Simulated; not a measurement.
# CsO10Ba2Nb3, a composed functional: a self-consistent calculation at fixed positions

Program: an electronic-structure code (development build), plane waves with its own PAW datasets. The cell matches entry 1526807 of the Crystallography Open Database, at 1.039 times its volume per atom.

## Input

Lengths are in Å, energies in eV and positions fractional. Keys for the starting density, mixing and convergence are left out.

```yaml
crystal:
  lattice:
    - [4.02785242, 0.0, 0.0]
    - [0.0, 4.02785242, 0.0]
    - [0.0, 0.0, 15.77999254]
  atoms:
    - { symbol: Cs, position: [0.5, 0.5, 0.5] }
    - { symbol: O, position: [0.0, 0.0, 0.402] }
    - { symbol: O, position: [0.0, 0.0, 0.598] }
    - { symbol: O, position: [0.0, 0.5, 0.268] }
    - { symbol: O, position: [0.5, 0.0, 0.268] }
    - { symbol: O, position: [0.0, 0.5, 0.732] }
    - { symbol: O, position: [0.5, 0.0, 0.732] }
    - { symbol: Ba, position: [0.5, 0.5, 0.1437] }
    - { symbol: Ba, position: [0.5, 0.5, 0.8563] }
    - { symbol: Nb, position: [0.0, 0.0, 0.2908] }
    - { symbol: Nb, position: [0.0, 0.0, 0.7092] }
    - { symbol: O, position: [0.0, 0.0, 0.122] }
    - { symbol: O, position: [0.0, 0.0, 0.878] }
    - { symbol: O, position: [0.0, 0.5, 0.0] }
    - { symbol: O, position: [0.5, 0.0, 0.0] }
    - { symbol: Nb, position: [0.0, 0.0, 0.0] }
kpoints:
  mp_grid: { grid: [5, 5, 2], shift: [0.0, 0.0, 0.5] }
magnetization:
  spin_polarized: false
scf:
  occupations: { method: fermi_dirac }
  lower_state_search: "off"
hamiltonian:
  pseudopotentials: { kind: paw }
  xc: { exchange: r2scan, correlation: pbe }
basis:
  ecutwfc: 500
```

## Result

- Free energy: -37011.5449 eV per cell, -2313.2216 eV per atom (its zero depends on the PAW datasets)
- Energy extrapolated to zero smearing: -37011.5449 eV per cell
- Valence electrons: 128
- k-points at the start of the run: 6
- Spin: not polarised

Electrons near each atom are the smooth valence density's integral over a sphere (radii in Å: Cs 1.40, O 0.95, Ba 1.40, Nb 1.40). The spheres may overlap, only waves up to 11 Å⁻¹ are summed, and the values aren't ionic charges.

| Atom | Electrons |
|---|---|
| Cs 1 | 6.69 |
| O 2 | 5.77 |
| O 3 | 5.77 |
| O 4 | 5.77 |
| O 5 | 5.77 |
| O 6 | 5.77 |
| O 7 | 5.77 |
| Ba 8 | 7.38 |
| Ba 9 | 7.38 |
| Nb 10 | 11.95 |
| Nb 11 | 11.95 |
| O 12 | 5.76 |
| O 13 | 5.76 |
| O 14 | 5.81 |
| O 15 | 5.81 |
| Nb 16 | 12.05 |

Long-wave Fourier components of the smooth valence density, as its integral over the cell times exp(-iG·r), in electrons:

| h k l | d, Å | Re | Im |
|---|---|---|---|
| 0 0 1 | 15.780 | 17.5 | 0.00 |
| 0 0 2 | 7.890 | -11.7 | 0.00 |
| 0 0 3 | 5.260 | 19.7 | 0.00 |
| 0 1 0 | 4.028 | 31.2 | 0.00 |
| 1 0 0 | 4.028 | 31.2 | 0.00 |
| 0 0 4 | 3.945 | 23.0 | 0.00 |
| 0 1 1 | 3.903 | 1.38 | 0.00 |
| 0 1 -1 | 3.903 | 1.38 | 0.00 |
| 1 0 1 | 3.903 | 1.38 | 0.00 |
| 1 0 -1 | 3.903 | 1.38 | 0.00 |
| 0 1 2 | 3.587 | -3.90 | 0.00 |
| 0 1 -2 | 3.587 | -3.90 | 0.00 |
| 1 0 2 | 3.587 | -3.90 | 0.00 |
| 1 0 -2 | 3.587 | -3.90 | 0.00 |

This state isn't known to be the ground state.
